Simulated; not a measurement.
# Ta4Pt4Si4, a composed functional: a self-consistent calculation at fixed positions

Program: an electronic-structure code (development build), plane waves with its own PAW datasets. The cell is a known structure type with other elements put in, then strained and with its atoms displaced. It was generated, and needn't be a real material.

## Input

Lengths are in Å, energies in eV and positions fractional. Keys for the starting density, mixing and convergence are left out.

```yaml
crystal:
  lattice:
    - [6.513759, 0.029256, -0.025345]
    - [0.017418, 3.92482, -0.064141]
    - [-0.029081, -0.123611, 7.590907]
  atoms:
    - { symbol: Ta, position: [0.034359, 0.259564, 0.175974] }
    - { symbol: Ta, position: [0.468768, 0.746634, 0.666887] }
    - { symbol: Ta, position: [0.526691, 0.256569, 0.328627] }
    - { symbol: Ta, position: [0.981033, 0.750521, 0.826937] }
    - { symbol: Pt, position: [0.151526, 0.251356, 0.566079] }
    - { symbol: Pt, position: [0.35374, 0.742007, 0.059457] }
    - { symbol: Pt, position: [0.648838, 0.248482, 0.939978] }
    - { symbol: Pt, position: [0.840939, 0.741126, 0.438506] }
    - { symbol: Si, position: [0.778373, 0.252535, 0.640166] }
    - { symbol: Si, position: [0.735576, 0.758633, 0.127947] }
    - { symbol: Si, position: [0.271379, 0.248378, 0.869312] }
    - { symbol: Si, position: [0.227648, 0.748796, 0.368217] }
kpoints:
  mp_grid: { grid: [3, 5, 3], shift: [0.5, 0.0, 0.5] }
magnetization:
  spin_polarized: false
scf:
  occupations: { method: fermi_dirac }
  lower_state_search: "off"
hamiltonian:
  pseudopotentials: { kind: paw }
  xc: { exchange: { slater: 0.62, b88: 0.38 }, correlation: lyp }
basis:
  ecutwfc: 420
```

## Result

- Free energy: -90540.9896 eV per cell, -7545.0825 eV per atom (its zero depends on the PAW datasets)
- Energy extrapolated to zero smearing: -90540.8724 eV per cell
- Valence electrons: 140
- k-points at the start of the run: 23
- Spin: not polarised

Electrons near each atom are the smooth valence density's integral over a sphere (radii in Å: Ta 1.40, Pt 1.40, Si 1.40). The spheres may overlap, only waves up to 11 Å⁻¹ are summed, and the values aren't ionic charges.

| Atom | Electrons |
|---|---|
| Ta 1 | 11.07 |
| Ta 2 | 11.06 |
| Ta 3 | 11.04 |
| Ta 4 | 11.09 |
| Pt 5 | 17.26 |
| Pt 6 | 17.24 |
| Pt 7 | 17.24 |
| Pt 8 | 17.21 |
| Si 9 | 3.85 |
| Si 10 | 3.84 |
| Si 11 | 3.92 |
| Si 12 | 3.83 |

Long-wave Fourier components of the smooth valence density, as its integral over the cell times exp(-iG·r), in electrons:

| h k l | d, Å | Re | Im |
|---|---|---|---|
| 0 0 1 | 7.588 | -0.17 | 0.39 |
| 1 0 0 | 6.513 | -0.95 | -0.79 |
| 1 0 -1 | 4.961 | -15.2 | -1.19 |
| 1 0 1 | 4.924 | -13.3 | 0.27 |
| 0 1 0 | 3.923 | -2.35 | 0.00 |
| 0 0 2 | 3.794 | 18.1 | -0.49 |
| 0 1 -1 | 3.532 | 4.29 | -1.26 |
| 0 1 1 | 3.439 | -3.35 | 0.78 |
| 1 1 0 | 3.374 | -0.56 | -0.22 |
| 1 -1 0 | 3.348 | 0.37 | 0.68 |
| 1 0 -2 | 3.289 | 23.5 | 1.27 |
| 1 0 2 | 3.268 | -27.5 | 0.85 |
| 2 0 0 | 3.257 | 6.39 | -1.02 |
| 1 1 -1 | 3.120 | 28.8 | 0.67 |

This state isn't known to be the ground state.
